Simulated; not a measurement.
# O8Ni2GaP2, r2SCAN: a self-consistent calculation at fixed positions

Program: an electronic-structure code (development build), plane waves with its own PAW datasets. The cell is a crystal's, with a point defect. It was generated, and needn't be a real material.

## Input

Lengths are in Å, energies in eV and positions fractional. Keys for the starting density, mixing and convergence are left out.

```yaml
crystal:
  lattice:
    - [2.292957, 3.963364, -0.004145]
    - [-2.287782, 3.960376, -0.002145]
    - [-0.004958, -2.647115, 7.406899]
  atoms:
    - { symbol: O, position: [0.566914, 0.198041, 0.644197] }
    - { symbol: O, position: [0.85603, 0.553762, 0.656348] }
    - { symbol: O, position: [0.23167, 0.863486, 0.666684] }
    - { symbol: O, position: [0.436756, 0.769829, 0.359244] }
    - { symbol: O, position: [0.130237, 0.477684, 0.353481] }
    - { symbol: O, position: [0.782919, 0.153067, 0.352795] }
    - { symbol: Ni, position: [0.147823, 0.183128, 0.514191] }
    - { symbol: Ni, position: [0.82387, 0.847549, 0.498827] }
    - { symbol: Ga, position: [0.033727, 0.985477, 0.026381] }
    - { symbol: P, position: [0.550759, 0.573907, 0.737332] }
    - { symbol: P, position: [0.415133, 0.432085, 0.288908] }
    - { symbol: O, position: [0.687514, 0.632494, 0.916015] }
    - { symbol: O, position: [0.374569, 0.321972, 0.083993] }
kpoints:
  mp_grid: { grid: [5, 5, 3], shift: [0.0, 0.0, 0.0] }
magnetization:
  spin_polarized: false
scf:
  occupations: { method: fermi_dirac, width: 0.0542 }
  lower_state_search: "off"
hamiltonian:
  pseudopotentials: { kind: paw }
  xc: r2scan
basis:
  ecutwfc: 500
```

## Result

- Free energy: -21544.6177 eV per cell, -1657.2783 eV per atom (its zero depends on the PAW datasets)
- Energy extrapolated to zero smearing: -21544.5785 eV per cell
- Valence electrons: 107
- k-points at the start of the run: 38
- Spin: not polarised

Electrons near each atom are the smooth valence density's integral over a sphere (radii in Å: O 0.95, Ni 1.38, Ga 1.40, P 1.39). The spheres may overlap, only waves up to 11 Å⁻¹ are summed, and the values aren't ionic charges.

| Atom | Electrons |
|---|---|
| O 1 | 5.96 |
| O 2 | 5.89 |
| O 3 | 6.02 |
| O 4 | 6.01 |
| O 5 | 6.11 |
| O 6 | 5.98 |
| Ni 7 | 18.71 |
| Ni 8 | 18.82 |
| Ga 9 | 11.46 |
| P 10 | 10.10 |
| P 11 | 10.44 |
| O 12 | 6.06 |
| O 13 | 5.86 |

Long-wave Fourier components of the smooth valence density, as its integral over the cell times exp(-iG·r), in electrons:

| h k l | d, Å | Re | Im |
|---|---|---|---|
| 0 0 1 | 7.405 | -33.3 | 0.19 |
| 1 0 0 | 3.905 | 14.5 | 0.17 |
| 0 1 0 | 3.902 | 13.4 | -0.29 |
| 1 1 -1 | 3.901 | 8.51 | 1.66 |
| 1 0 -1 | 3.739 | -2.54 | -2.00 |
| 0 1 -1 | 3.733 | -2.33 | 1.91 |
| 1 1 0 | 3.730 | -2.76 | -0.95 |
| 0 0 2 | 3.702 | 30.0 | -4.19 |
| 1 1 -2 | 3.228 | -13.0 | 0.37 |
| 1 0 1 | 3.226 | -14.0 | -3.29 |
| 0 1 1 | 3.226 | -12.5 | 1.05 |
| 1 0 -2 | 2.962 | 28.5 | 3.34 |
| 0 1 -2 | 2.958 | 29.8 | 4.69 |
| 1 1 1 | 2.955 | 25.6 | -4.52 |

This state isn't known to be the ground state.
